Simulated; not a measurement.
# As2Na6, a composed functional: a self-consistent calculation at fixed positions

Program: an electronic-structure code (development build), plane waves with its own PAW datasets. The cell is a known structure type with other elements put in, at an estimated volume. It was generated, and needn't be a real material.

## Input

Lengths are in Å, energies in eV and positions fractional. Keys for the starting density, mixing and convergence are left out.

```yaml
crystal:
  lattice:
    - [5.206346, 0.0, 0.0]
    - [-2.603173, 4.508832, 0.0]
    - [0.0, 0.0, 9.232393]
  atoms:
    - { symbol: As, position: [0.3333, 0.6667, 0.25] }
    - { symbol: As, position: [0.6666, 0.3333, 0.75] }
    - { symbol: Na, position: [0.0, 0.0, 0.25] }
    - { symbol: Na, position: [0.0, 0.0, 0.75] }
    - { symbol: Na, position: [0.3333, 0.6667, 0.583] }
    - { symbol: Na, position: [0.6666, 0.3333, 0.083] }
    - { symbol: Na, position: [0.3333, 0.6667, 0.917] }
    - { symbol: Na, position: [0.6667, 0.3334, 0.417] }
kpoints:
  mp_grid: { grid: [3, 3, 1], shift: [0, 0, 0] }
magnetization:
  spin_polarized: false
scf:
  occupations: { method: fermi_dirac, width: 0.0571 }
hamiltonian:
  pseudopotentials: { kind: paw }
  xc:
    exchange: pbe
    correlation: pbe
    exx: { coeff: 0.304, omega: 0.126 }
basis:
  ecutwfc: 420
```

## Result

The hybrid ran on the mesh above. Its free energy and density were then corrected to a 4×4×2 mesh, by adding the change that a PBE run showed between the two meshes.

- Free energy: -18638.3790 eV per cell, -2329.7974 eV per atom (its zero depends on the PAW datasets)
- Valence electrons: 84
- k-points at the start of the run: 5
- Spin: not polarised

Electrons near each atom are the smooth valence density's integral over a sphere (radii in Å: As 1.40, Na 1.40). The spheres may overlap, only waves up to 11 Å⁻¹ are summed, and the values aren't ionic charges.

| Atom | Electrons |
|---|---|
| As 1 | 13.92 |
| As 2 | 13.92 |
| Na 3 | 8.28 |
| Na 4 | 8.28 |
| Na 5 | 8.22 |
| Na 6 | 8.22 |
| Na 7 | 8.22 |
| Na 8 | 8.22 |

Long-wave Fourier components of the smooth valence density, as its integral over the cell times exp(-iG·r), in electrons:

| h k l | d, Å | Re | Im |
|---|---|---|---|
| 0 0 2 | 4.616 | -25.5 | 0.00 |
| 0 1 0 | 4.509 | -12.7 | 0.00 |
| 1 0 0 | 4.509 | -12.7 | -0.01 |
| 1 -1 0 | 4.509 | -12.7 | -0.01 |
| 0 1 1 | 4.051 | 8.15 | 0.00 |
| 0 1 -1 | 4.051 | -8.14 | 0.00 |
| 1 0 1 | 4.051 | -8.14 | -0.01 |
| 1 0 -1 | 4.051 | 8.14 | 0.00 |
| 1 -1 1 | 4.051 | 8.14 | 0.00 |
| 1 -1 -1 | 4.051 | -8.14 | 0.00 |
| 0 1 2 | 3.225 | -10.1 | 0.00 |
| 0 1 -2 | 3.225 | -10.1 | 0.00 |
| 1 0 2 | 3.225 | -10.1 | 0.01 |
| 1 0 -2 | 3.225 | -10.1 | 0.00 |

This state isn't known to be the ground state.
